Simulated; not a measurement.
# Ag2Cd2Br2Se4, a composed functional: a self-consistent calculation at fixed positions

Program: an electronic-structure code (development build), plane waves with its own PAW datasets. The cell is a slab in vacuum. It was generated, and needn't be a real material.

## Input

Lengths are in Å, energies in eV and positions fractional. Keys for the starting density, mixing and convergence are left out.

```yaml
crystal:
  lattice:
    - [3.98257, 0.0, 0.0]
    - [-0.244859, -9.958874, 0.0]
    - [0.0, 0.0, 22.64255348]
  atoms:
    - { symbol: Ag, position: [0.893474, 0.31169, 0.54678096] }
    - { symbol: Ag, position: [0.39877, 0.704043, 0.5119718] }
    - { symbol: Cd, position: [0.983107, 0.508716, 0.37539936] }
    - { symbol: Cd, position: [0.960259, 0.016332, 0.37585488] }
    - { symbol: Br, position: [0.446825, 0.07176, 0.45585287] }
    - { symbol: Br, position: [0.88264, 0.939181, 0.59054563] }
    - { symbol: Se, position: [0.333046, 0.260122, 0.62460064] }
    - { symbol: Se, position: [0.928403, 0.741427, 0.42648156] }
    - { symbol: Se, position: [0.876595, 0.550269, 0.58900001] }
    - { symbol: Se, position: [0.437178, 0.452727, 0.46756369] }
kpoints:
  mp_grid: { grid: [5, 2, 1], shift: [0.0, 0.0, 0.0] }
magnetization:
  spin_polarized: false
scf:
  occupations: { method: fermi_dirac }
  lower_state_search: "off"
hamiltonian:
  pseudopotentials: { kind: paw }
  xc: { exchange: r2scan, correlation: pbe }
efield:
  axis: 3
  dipole_correction: true
basis:
  ecutwfc: 500
```

## Result

- Free energy: -59233.9165 eV per cell, -5923.3917 eV per atom (its zero depends on the PAW datasets)
- Energy extrapolated to zero smearing: -59233.7442 eV per cell
- Valence electrons: 156
- k-points at the start of the run: 6
- Spin: not polarised

Electrons near each atom are the smooth valence density's integral over a sphere (radii in Å: Ag 1.40, Cd 1.40, Br 1.40, Se 1.40). The spheres may overlap, only waves up to 11 Å⁻¹ are summed, and the values aren't ionic charges.

| Atom | Electrons |
|---|---|
| Ag 1 | 17.90 |
| Ag 2 | 17.79 |
| Cd 3 | 18.55 |
| Cd 4 | 18.48 |
| Br 5 | 6.05 |
| Br 6 | 5.90 |
| Se 7 | 14.65 |
| Se 8 | 14.90 |
| Se 9 | 14.65 |
| Se 10 | 14.81 |

Long-wave Fourier components of the smooth valence density, as its integral over the cell times exp(-iG·r), in electrons:

| h k l | d, Å | Re | Im |
|---|---|---|---|
| 0 0 1 | 22.643 | -132 | -9.75 |
| 0 0 2 | 11.321 | 72.6 | 12.2 |
| 0 1 0 | 9.959 | -31.3 | -0.26 |
| 0 1 1 | 9.116 | 44.0 | -8.18 |
| 0 1 -1 | 9.116 | 14.1 | 3.09 |
| 0 0 3 | 7.548 | -8.77 | -5.44 |
| 0 1 2 | 7.478 | -46.1 | 18.0 |
| 0 1 -2 | 7.478 | -0.05 | -0.69 |
| 0 1 3 | 6.015 | 36.6 | -23.1 |
| 0 1 -3 | 6.015 | -6.22 | -3.08 |
| 0 0 4 | 5.661 | -30.9 | -6.08 |
| 0 2 0 | 4.979 | 10.5 | -3.24 |
| 0 1 4 | 4.921 | -20.3 | 19.5 |
| 0 1 -4 | 4.921 | 5.18 | 4.47 |

This state isn't known to be the ground state.
